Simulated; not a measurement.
# Au12, r2SCAN: a self-consistent calculation at fixed positions

Program: an electronic-structure code (development build), plane waves with its own PAW datasets. The cell is a slab in vacuum. It was generated, and needn't be a real material.

## Input

Lengths are in Å, energies in eV and positions fractional. Keys for the starting density, mixing and convergence are left out.

```yaml
crystal:
  lattice:
    - [2.987488, 0.0, 0.0]
    - [1.38365, 2.599445, 0.0]
    - [0.0, 0.0, 43.80238796]
  atoms:
    - { symbol: Au, position: [0.126494, 0.168361, 0.19405335] }
    - { symbol: Au, position: [0.481069, 0.540472, 0.24982081] }
    - { symbol: Au, position: [0.729128, 0.883103, 0.30635095] }
    - { symbol: Au, position: [0.999909, 0.256416, 0.35747397] }
    - { symbol: Au, position: [0.284943, 0.584293, 0.41507618] }
    - { symbol: Au, position: [0.521696, 0.007974, 0.47240857] }
    - { symbol: Au, position: [0.797004, 0.434839, 0.52842516] }
    - { symbol: Au, position: [0.056249, 0.780645, 0.58449751] }
    - { symbol: Au, position: [0.405382, 0.100504, 0.63494779] }
    - { symbol: Au, position: [0.623924, 0.518903, 0.69361398] }
    - { symbol: Au, position: [0.973141, 0.844094, 0.75042113] }
    - { symbol: Au, position: [0.177203, 0.164312, 0.80594665] }
kpoints:
  mp_grid: { grid: [7, 7, 1], shift: [0.5, 0.0, 0.0] }
magnetization:
  spin_polarized: false
scf:
  occupations: { method: cold, width: 0.0269 }
  lower_state_search: "off"
hamiltonian:
  pseudopotentials: { kind: paw }
  xc: r2scan
efield:
  axis: 3
  dipole_correction: true
  amplitude: 0.203
basis:
  ecutwfc: 500
```

## Result

- Free energy: -157960.3400 eV per cell, -13163.3617 eV per atom (its zero depends on the PAW datasets)
- Energy extrapolated to zero smearing: -157960.3397 eV per cell
- Valence electrons: 228
- k-points at the start of the run: 25
- Spin: not polarised

Electrons near each atom are the smooth valence density's integral over a sphere (radii in Å: Au 1.40). The spheres may overlap, only waves up to 11 Å⁻¹ are summed, and the values aren't ionic charges.

| Atom | Electrons |
|---|---|
| Au 1 | 17.69 |
| Au 2 | 17.75 |
| Au 3 | 17.81 |
| Au 4 | 17.80 |
| Au 5 | 17.73 |
| Au 6 | 17.74 |
| Au 7 | 17.76 |
| Au 8 | 17.82 |
| Au 9 | 17.80 |
| Au 10 | 17.72 |
| Au 11 | 17.76 |
| Au 12 | 17.70 |

Long-wave Fourier components of the smooth valence density, as its integral over the cell times exp(-iG·r), in electrons:

| h k l | d, Å | Re | Im |
|---|---|---|---|
| 0 0 1 | 43.802 | -94.4 | -0.54 |
| 0 0 2 | 21.901 | -47.8 | -0.41 |
| 0 0 3 | 14.601 | 0.84 | 2.55 |
| 0 0 4 | 10.951 | 22.4 | -3.75 |
| 0 0 5 | 8.761 | 21.6 | 1.97 |
| 0 0 6 | 7.300 | 0.79 | 2.07 |
| 0 0 7 | 6.258 | -16.7 | -5.01 |
| 0 0 8 | 5.475 | -13.6 | 4.24 |
| 0 0 9 | 4.867 | -0.99 | -0.10 |
| 0 0 10 | 4.380 | 14.9 | -4.72 |
| 0 0 11 | 3.982 | 10.2 | 6.63 |
| 0 0 12 | 3.650 | 1.84 | -3.30 |
| 0 0 13 | 3.369 | -11.2 | -3.51 |
| 0 0 14 | 3.129 | -23.1 | 8.56 |

This state isn't known to be the ground state.
